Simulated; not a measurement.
# Al2HgSe4, r2SCAN: a self-consistent calculation at fixed positions

Program: an electronic-structure code (development build), plane waves with its own PAW datasets. The cell matches entry 1537368 of the Crystallography Open Database, at 1.047 times its volume per atom.

## Input

Lengths are in Å, energies in eV and positions fractional. Keys for the starting density, mixing and convergence are left out.

```yaml
crystal:
  lattice:
    - [0.0, 5.796297, 0.0]
    - [5.796297, 0.0, 0.0]
    - [2.898149, 2.898149, -5.453069]
  atoms:
    - { symbol: Al, position: [0.75, 0.25, 0.5] }
    - { symbol: Hg, position: [0.0, 0.0, 0.0] }
    - { symbol: Se, position: [0.403, 0.413, 0.724] }
    - { symbol: Se, position: [0.587, 0.127, 0.276] }
    - { symbol: Se, position: [0.873, 0.863, 0.724] }
    - { symbol: Se, position: [0.137, 0.597, 0.276] }
    - { symbol: Al, position: [0.5, 0.5, 0.0] }
kpoints:
  mp_grid: { grid: [4, 4, 4], shift: [0.0, 0.0, 0.0] }
magnetization:
  spin_polarized: false
scf:
  occupations: { method: fermi_dirac }
  lower_state_search: "off"
hamiltonian:
  pseudopotentials: { kind: paw }
  xc: r2scan
basis:
  ecutwfc: 500
```

## Result

- Free energy: -36826.9358 eV per cell, -5260.9908 eV per atom (its zero depends on the PAW datasets)
- Energy extrapolated to zero smearing: -36826.9357 eV per cell
- Valence electrons: 90
- k-points at the start of the run: 14
- Spin: not polarised

Electrons near each atom are the smooth valence density's integral over a sphere (radii in Å: Al 1.40, Hg 1.40, Se 1.40). The spheres may overlap, only waves up to 11 Å⁻¹ are summed, and the values aren't ionic charges.

| Atom | Electrons |
|---|---|
| Al 1 | 2.15 |
| Hg 2 | 18.57 |
| Se 3 | 15.14 |
| Se 4 | 15.14 |
| Se 5 | 15.14 |
| Se 6 | 15.14 |
| Al 7 | 2.19 |

Long-wave Fourier components of the smooth valence density, as its integral over the cell times exp(-iG·r), in electrons:

| h k l | d, Å | Re | Im |
|---|---|---|---|
| 0 0 1 | 5.453 | 7.87 | 0.00 |
| 0 1 0 | 5.118 | 10.6 | -0.21 |
| 0 1 1 | 5.118 | 10.6 | 0.21 |
| 1 0 0 | 5.118 | 10.6 | 0.21 |
| 1 0 1 | 5.118 | 10.6 | -0.21 |
| 1 1 1 | 4.099 | 15.9 | 0.00 |
| 1 -1 0 | 4.099 | 15.9 | 0.00 |
| 1 1 0 | 3.276 | 14.5 | 44.8 |
| 1 1 2 | 3.276 | 14.5 | -44.8 |
| 1 -1 1 | 3.276 | 14.5 | 44.8 |
| 1 -1 -1 | 3.276 | 14.5 | -44.8 |
| 0 1 2 | 3.080 | 17.1 | -1.05 |
| 0 1 -1 | 3.080 | 17.1 | 1.05 |
| 1 0 2 | 3.080 | 17.1 | 1.05 |

This state isn't known to be the ground state.
